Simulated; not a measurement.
# Co3Nd, HSE06: a self-consistent calculation at fixed positions

Program: an electronic-structure code (development build), plane waves with its own PAW datasets. The cell is a known structure type with other elements put in, at an estimated volume. It was generated, and needn't be a real material.

## Input

Lengths are in Å, energies in eV and positions fractional. Keys for the starting density, mixing and convergence are left out.

```yaml
crystal:
  lattice:
    - [3.892596, 0.0, 0.0]
    - [0.0, 3.892596, 0.0]
    - [0.0, 0.0, 3.892596]
  atoms:
    - { symbol: Co, position: [0.0, 0.5, 0.5], spin: 3.0 }
    - { symbol: Co, position: [0.5, 0.0, 0.5], spin: -3.0 }
    - { symbol: Co, position: [0.5, 0.5, 0.0], spin: 3.0 }
    - { symbol: Nd, position: [0.0, 0.0, 0.0], spin: -3.0 }
kpoints:
  mp_grid: { grid: [5, 5, 5], shift: [0, 0, 0] }
magnetization:
  spin_polarized: true
scf:
  occupations: { method: fermi_dirac }
hamiltonian:
  pseudopotentials: { kind: paw }
  xc: hse06
basis:
  ecutwfc: 420
```

## Result

- Free energy: -22705.4714 eV per cell, -5676.3678 eV per atom (its zero depends on the PAW datasets)
- Energy extrapolated to zero smearing: -22705.4506 eV per cell
- Valence electrons: 65
- k-points at the start of the run: 18
- Spin: collinear
- Total spin moment of the cell: about 0.9 μB

Electrons near each atom are the smooth valence density's integral over a sphere (radii in Å: Co 1.39, Nd 1.40). The spheres may overlap, only waves up to 11 Å⁻¹ are summed, and the values aren't ionic charges. The spin moments are the program's own, from other spheres that don't overlap.

| Atom | Electrons | Spin moment, μB |
|---|---|---|
| Co 1 | 16.64 | 1.59 |
| Co 2 | 16.64 | 1.59 |
| Co 3 | 16.64 | 1.59 |
| Nd 4 | 11.87 | -3.24 |

Long-wave Fourier components of the smooth valence density, as its integral over the cell times exp(-iG·r), in electrons:

| h k l | d, Å | Re | Im |
|---|---|---|---|
| 0 0 1 | 3.893 | -5.42 | 0.00 |
| 0 1 0 | 3.893 | -5.42 | 0.00 |
| 1 0 0 | 3.893 | -5.42 | 0.00 |
| 0 1 1 | 2.752 | -6.26 | 0.00 |
| 0 1 -1 | 2.752 | -6.26 | 0.00 |
| 1 0 1 | 2.752 | -6.26 | 0.00 |
| 1 0 -1 | 2.752 | -6.26 | 0.00 |
| 1 1 0 | 2.752 | -6.26 | 0.00 |
| 1 -1 0 | 2.752 | -6.26 | 0.00 |
| 1 1 1 | 2.247 | 35.6 | 0.00 |
| 1 1 -1 | 2.247 | 35.6 | 0.00 |
| 1 -1 1 | 2.247 | 35.6 | 0.00 |
| 1 -1 -1 | 2.247 | 35.6 | 0.00 |
| 0 0 2 | 1.946 | 30.9 | 0.00 |

This state isn't known to be the ground state. A hybrid can settle in a wrong state on a partly filled d or f shell, so these values are doubtful.
